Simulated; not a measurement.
# Zr6Al2Fe, r2SCAN: a self-consistent calculation at fixed positions

Program: an electronic-structure code (development build), plane waves with its own PAW datasets. The cell is strained, with displaced atoms. It was generated, and needn't be a real material.

## Input

Lengths are in Å, energies in eV and positions fractional. Keys for the starting density, mixing and convergence are left out.

```yaml
crystal:
  lattice:
    - [7.94528, -0.004078, -0.018026]
    - [-3.976172, 6.873165, 0.006343]
    - [-0.007648, -0.001308, 3.380363]
  atoms:
    - { symbol: Zr, position: [0.257702, 0.023467, 0.49725] }
    - { symbol: Zr, position: [0.73105, 0.736523, 0.473901] }
    - { symbol: Zr, position: [0.002171, 0.278399, 0.502563] }
    - { symbol: Al, position: [0.350699, 0.697321, 0.535052] }
    - { symbol: Al, position: [0.67686, 0.332162, 0.471831] }
    - { symbol: Fe, position: [0.015765, 0.01339, 0.031212] }
    - { symbol: Zr, position: [0.620788, 0.010606, 0.984221] }
    - { symbol: Zr, position: [0.382924, 0.392788, 0.037294] }
    - { symbol: Zr, position: [0.017619, 0.611538, 0.010832] }
kpoints:
  mp_grid: { grid: [3, 3, 5], shift: [0.5, 0.0, 0.0] }
magnetization:
  spin_polarized: false
scf:
  occupations: { method: fermi_dirac }
  lower_state_search: "off"
hamiltonian:
  pseudopotentials: { kind: paw }
  xc: r2scan
basis:
  ecutwfc: 500
```

## Result

- Free energy: -30738.6038 eV per cell, -3415.4004 eV per atom (its zero depends on the PAW datasets)
- Energy extrapolated to zero smearing: -30738.4511 eV per cell
- Valence electrons: 94
- k-points at the start of the run: 23
- Spin: not polarised

Electrons near each atom are the smooth valence density's integral over a sphere (radii in Å: Zr 1.40, Al 1.40, Fe 1.40). The spheres may overlap, only waves up to 11 Å⁻¹ are summed, and the values aren't ionic charges.

| Atom | Electrons |
|---|---|
| Zr 1 | 10.14 |
| Zr 2 | 9.98 |
| Zr 3 | 10.09 |
| Al 4 | 2.24 |
| Al 5 | 2.21 |
| Fe 6 | 15.92 |
| Zr 7 | 9.99 |
| Zr 8 | 9.98 |
| Zr 9 | 9.96 |

Long-wave Fourier components of the smooth valence density, as its integral over the cell times exp(-iG·r), in electrons:

| h k l | d, Å | Re | Im |
|---|---|---|---|
| 1 -1 0 | 6.881 | 15.8 | 1.53 |
| 1 0 0 | 6.875 | 16.2 | -2.44 |
| 0 1 0 | 6.871 | 14.9 | -2.95 |
| 2 -1 0 | 3.973 | -6.04 | -3.68 |
| 1 -2 0 | 3.970 | -0.74 | -0.28 |
| 1 1 0 | 3.967 | -4.63 | -0.67 |
| 2 -2 0 | 3.441 | 16.0 | -3.08 |
| 2 0 0 | 3.438 | 12.4 | -5.01 |
| 0 2 0 | 3.436 | 13.9 | -3.57 |
| 0 0 1 | 3.380 | 10.1 | -4.84 |
| 1 0 -1 | 3.039 | 4.77 | 0.45 |
| 1 -1 -1 | 3.038 | 3.77 | 5.29 |
| 0 1 -1 | 3.034 | 4.24 | 0.06 |
| 0 1 1 | 3.032 | 4.35 | -0.62 |

This state isn't known to be the ground state.
